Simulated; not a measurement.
# Sr2F2Zn2P2, PBE: a self-consistent calculation at fixed positions

Program: an electronic-structure code (development build), plane waves with its own PAW datasets. The cell is strained, with displaced atoms. It was generated, and needn't be a real material.

## Input

Lengths are in Å, energies in eV and positions fractional. Keys for the starting density, mixing and convergence are left out.

```yaml
crystal:
  lattice:
    - [4.103405, -0.020545, 0.024346]
    - [-0.020545, 4.079947, -0.035861]
    - [0.054418, -0.080158, 9.1938]
  atoms:
    - { symbol: Sr, position: [0.278562, 0.203039, 0.335934] }
    - { symbol: Sr, position: [0.645436, 0.749507, 0.674718] }
    - { symbol: F, position: [0.269154, 0.807678, 0.489559] }
    - { symbol: F, position: [0.774965, 0.210869, 0.491846] }
    - { symbol: Zn, position: [0.244583, 0.740515, 0.001394] }
    - { symbol: Zn, position: [0.752217, 0.249032, 0.004937] }
    - { symbol: P, position: [0.741166, 0.76784, 0.174918] }
    - { symbol: P, position: [0.299418, 0.219915, 0.796342] }
kpoints:
  mp_grid: { grid: [5, 5, 2], shift: [0.5, 0.0, 0.5] }
magnetization:
  spin_polarized: false
scf:
  occupations: { method: fermi_dirac }
  lower_state_search: "off"
hamiltonian:
  pseudopotentials: { kind: paw }
  xc: pbe
basis:
  ecutwfc: 420
```

## Result

- Free energy: -16862.2848 eV per cell, -2107.7856 eV per atom (its zero depends on the PAW datasets)
- Energy extrapolated to zero smearing: -16862.2847 eV per cell
- Valence electrons: 68
- k-points at the start of the run: 25
- Spin: not polarised

Electrons near each atom are the smooth valence density's integral over a sphere (radii in Å: Sr 1.40, F 0.96, Zn 1.40, P 1.39). The spheres may overlap, only waves up to 11 Å⁻¹ are summed, and the values aren't ionic charges.

| Atom | Electrons |
|---|---|
| Sr 1 | 8.13 |
| Sr 2 | 8.15 |
| F 3 | 6.74 |
| F 4 | 6.70 |
| Zn 5 | 11.09 |
| Zn 6 | 11.11 |
| P 7 | 4.47 |
| P 8 | 4.42 |

Long-wave Fourier components of the smooth valence density, as its integral over the cell times exp(-iG·r), in electrons:

| h k l | d, Å | Re | Im |
|---|---|---|---|
| 0 0 1 | 9.192 | 3.80 | -0.62 |
| 0 0 2 | 4.596 | 20.9 | 0.36 |
| 1 0 0 | 4.103 | -5.39 | -1.06 |
| 0 1 0 | 4.079 | 5.95 | 0.03 |
| 1 0 1 | 3.763 | -2.00 | -1.67 |
| 0 1 -1 | 3.753 | 0.45 | 2.36 |
| 1 0 -1 | 3.731 | 6.09 | 4.27 |
| 0 1 1 | 3.705 | -9.86 | -0.59 |
| 1 0 2 | 3.079 | 13.7 | 1.78 |
| 0 1 -2 | 3.078 | -8.19 | -2.05 |
| 0 0 3 | 3.064 | 12.0 | -4.92 |
| 1 0 -2 | 3.043 | -6.90 | -0.94 |
| 0 1 2 | 3.025 | 11.6 | 1.27 |
| 1 -1 0 | 2.907 | -16.2 | 1.35 |

This state isn't known to be the ground state.
